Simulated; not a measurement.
# F12Tl2Cs6, r2SCAN: a self-consistent calculation at fixed positions

Program: an electronic-structure code (development build), plane waves with its own PAW datasets. The cell is strained, with displaced atoms. It was generated, and needn't be a real material.

## Input

Lengths are in Å, energies in eV and positions fractional. Keys for the starting density, mixing and convergence are left out.

```yaml
crystal:
  lattice:
    - [-3.367287, 3.165155, 4.624999]
    - [6.757626, 0.146643, -0.087053]
    - [3.660573, 10.20417, -4.917602]
  atoms:
    - { symbol: F, position: [0.957693, 0.285865, 0.996067] }
    - { symbol: F, position: [0.554026, 0.317983, 0.50442] }
    - { symbol: F, position: [0.161077, 0.035221, 0.136169] }
    - { symbol: F, position: [0.662035, 0.022284, 0.654693] }
    - { symbol: F, position: [0.021823, 0.727833, 0.010809] }
    - { symbol: F, position: [0.501113, 0.707554, 0.504617] }
    - { symbol: F, position: [0.33114, 0.964681, 0.358686] }
    - { symbol: F, position: [0.828664, 0.976785, 0.860738] }
    - { symbol: Tl, position: [0.002348, 0.976743, 0.998341] }
    - { symbol: Tl, position: [0.471262, 0.961604, 0.501087] }
    - { symbol: F, position: [0.296048, 0.195141, 0.894939] }
    - { symbol: F, position: [0.850125, 0.203266, 0.37814] }
    - { symbol: F, position: [0.176973, 0.824354, 0.58656] }
    - { symbol: F, position: [0.673895, 0.746278, 0.126081] }
    - { symbol: Cs, position: [0.25407, 0.524353, 0.258156] }
    - { symbol: Cs, position: [0.78896, 0.487858, 0.754131] }
    - { symbol: Cs, position: [0.101549, 0.201191, 0.635765] }
    - { symbol: Cs, position: [0.612179, 0.231358, 0.1162] }
    - { symbol: Cs, position: [0.400722, 0.773029, 0.878766] }
    - { symbol: Cs, position: [0.849425, 0.744535, 0.358356] }
kpoints:
  mp_grid: { grid: [3, 4, 2], shift: [0.0, 0.0, 0.5] }
magnetization:
  spin_polarized: false
scf:
  occupations: { method: fermi_dirac }
  lower_state_search: "off"
hamiltonian:
  pseudopotentials: { kind: paw }
  xc: r2scan
basis:
  ecutwfc: 500
```

## Result

- Free energy: -66756.9729 eV per cell, -3337.8486 eV per atom (its zero depends on the PAW datasets)
- Energy extrapolated to zero smearing: -66756.9729 eV per cell
- Valence electrons: 164
- k-points at the start of the run: 12
- Spin: not polarised

Electrons near each atom are the smooth valence density's integral over a sphere (radii in Å: F 0.96, Tl 1.40, Cs 1.40). The spheres may overlap, only waves up to 11 Å⁻¹ are summed, and the values aren't ionic charges.

| Atom | Electrons |
|---|---|
| F 1 | 6.74 |
| F 2 | 6.74 |
| F 3 | 6.82 |
| F 4 | 6.75 |
| F 5 | 6.98 |
| F 6 | 6.87 |
| F 7 | 6.83 |
| F 8 | 6.84 |
| Tl 9 | 12.79 |
| Tl 10 | 12.38 |
| F 11 | 6.85 |
| F 12 | 6.72 |
| F 13 | 6.88 |
| F 14 | 6.75 |
| Cs 15 | 6.73 |
| Cs 16 | 6.69 |
| Cs 17 | 6.74 |
| Cs 18 | 6.75 |
| Cs 19 | 6.76 |
| Cs 20 | 6.75 |

Long-wave Fourier components of the smooth valence density, as its integral over the cell times exp(-iG·r), in electrons:

| h k l | d, Å | Re | Im |
|---|---|---|---|
| 0 0 1 | 11.076 | 1.38 | -1.31 |
| 0 1 1 | 5.751 | 5.09 | 1.13 |
| 1 -1 0 | 5.648 | -1.08 | -1.61 |
| 0 0 2 | 5.538 | 32.7 | 0.48 |
| 1 0 0 | 5.532 | 2.28 | 1.85 |
| 1 -1 -1 | 5.529 | 30.7 | -0.79 |
| 0 1 0 | 5.400 | 37.3 | 4.89 |
| 1 0 1 | 5.315 | 29.5 | 1.88 |
| 0 1 2 | 4.852 | 17.8 | 3.22 |
| 1 0 -1 | 4.650 | 35.6 | 0.44 |
| 1 -1 1 | 4.648 | 20.2 | -4.07 |
| 1 -1 -2 | 4.455 | 3.96 | -3.80 |
| 1 0 2 | 4.286 | -0.37 | -2.57 |
| 0 1 -1 | 4.278 | -2.82 | -6.29 |

This state isn't known to be the ground state.
